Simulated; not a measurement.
# Rh4P2, PBE: a self-consistent calculation at fixed positions

Program: an electronic-structure code (development build), plane waves with its own PAW datasets. The cell is a crystal's, with a point defect. It was generated, and needn't be a real material. It carries a charge of +1 e.

## Input

Lengths are in Å, energies in eV and positions fractional. Keys for the starting density, mixing and convergence are left out.

```yaml
crystal:
  lattice:
    - [-2.767566, 5.544949, 2.757918]
    - [2.756539, -0.000853, 2.748596]
    - [2.768383, 2.779231, -0.012696]
  atoms:
    - { symbol: Rh, position: [0.13403, 0.367085, 0.2386] }
    - { symbol: Rh, position: [0.631843, 0.887012, 0.227256] }
    - { symbol: Rh, position: [0.364914, 0.14318, 0.765808] }
    - { symbol: P, position: [0.890117, 0.632106, 0.708838] }
    - { symbol: Rh, position: [0.006743, 0.974288, 0.030603] }
    - { symbol: P, position: [0.486361, 0.520473, 0.989646] }
kpoints:
  mp_grid: { grid: [3, 5, 6], shift: [0.0, 0.0, 0.0] }
magnetization:
  spin_polarized: false
scf:
  occupations: { method: fermi_dirac }
  lower_state_search: "off"
hamiltonian:
  pseudopotentials: { kind: paw }
  xc: pbe
total_charge: 1
basis:
  ecutwfc: 420
```

## Result

- Free energy: -27140.6405 eV per cell, -4523.4401 eV per atom (its zero depends on the PAW datasets)
- Energy extrapolated to zero smearing: -27140.5448 eV per cell
- Valence electrons: 77
- k-points at the start of the run: 46
- Spin: not polarised

Electrons near each atom are the smooth valence density's integral over a sphere (radii in Å: Rh 1.40, P 1.39). The spheres may overlap, only waves up to 11 Å⁻¹ are summed, and the values aren't ionic charges.

| Atom | Electrons |
|---|---|
| Rh 1 | 16.71 |
| Rh 2 | 16.33 |
| Rh 3 | 16.60 |
| P 4 | 4.81 |
| Rh 5 | 17.15 |
| P 6 | 5.25 |

Long-wave Fourier components of the smooth valence density, as the integral over the cell of the density times exp(-iG·r), in electrons:

| h k l | d, Å | Re | Im |
|---|---|---|---|
| 1 0 0 | 6.391 | 4.06 | -10.0 |
| 1 0 1 | 3.351 | 14.6 | -9.68 |
| 0 1 1 | 3.331 | 17.6 | 3.77 |
| 0 1 0 | 3.325 | 16.1 | -6.38 |
| 0 0 1 | 3.206 | 16.0 | -11.4 |
| 2 0 0 | 3.195 | 9.78 | -9.86 |
| 1 -1 0 | 3.188 | 15.5 | 7.53 |
| 1 1 1 | 3.187 | 10.6 | 8.61 |
| 2 0 1 | 2.776 | -20.3 | -2.89 |
| 1 -1 -1 | 2.765 | -19.2 | 0.71 |
| 1 1 0 | 2.757 | -19.7 | 3.11 |
| 1 0 -1 | 2.544 | 0.62 | 6.06 |
| 2 -1 0 | 2.538 | 1.58 | 0.19 |
| 2 1 1 | 2.534 | 2.77 | 5.16 |

This state isn't known to be the ground state.
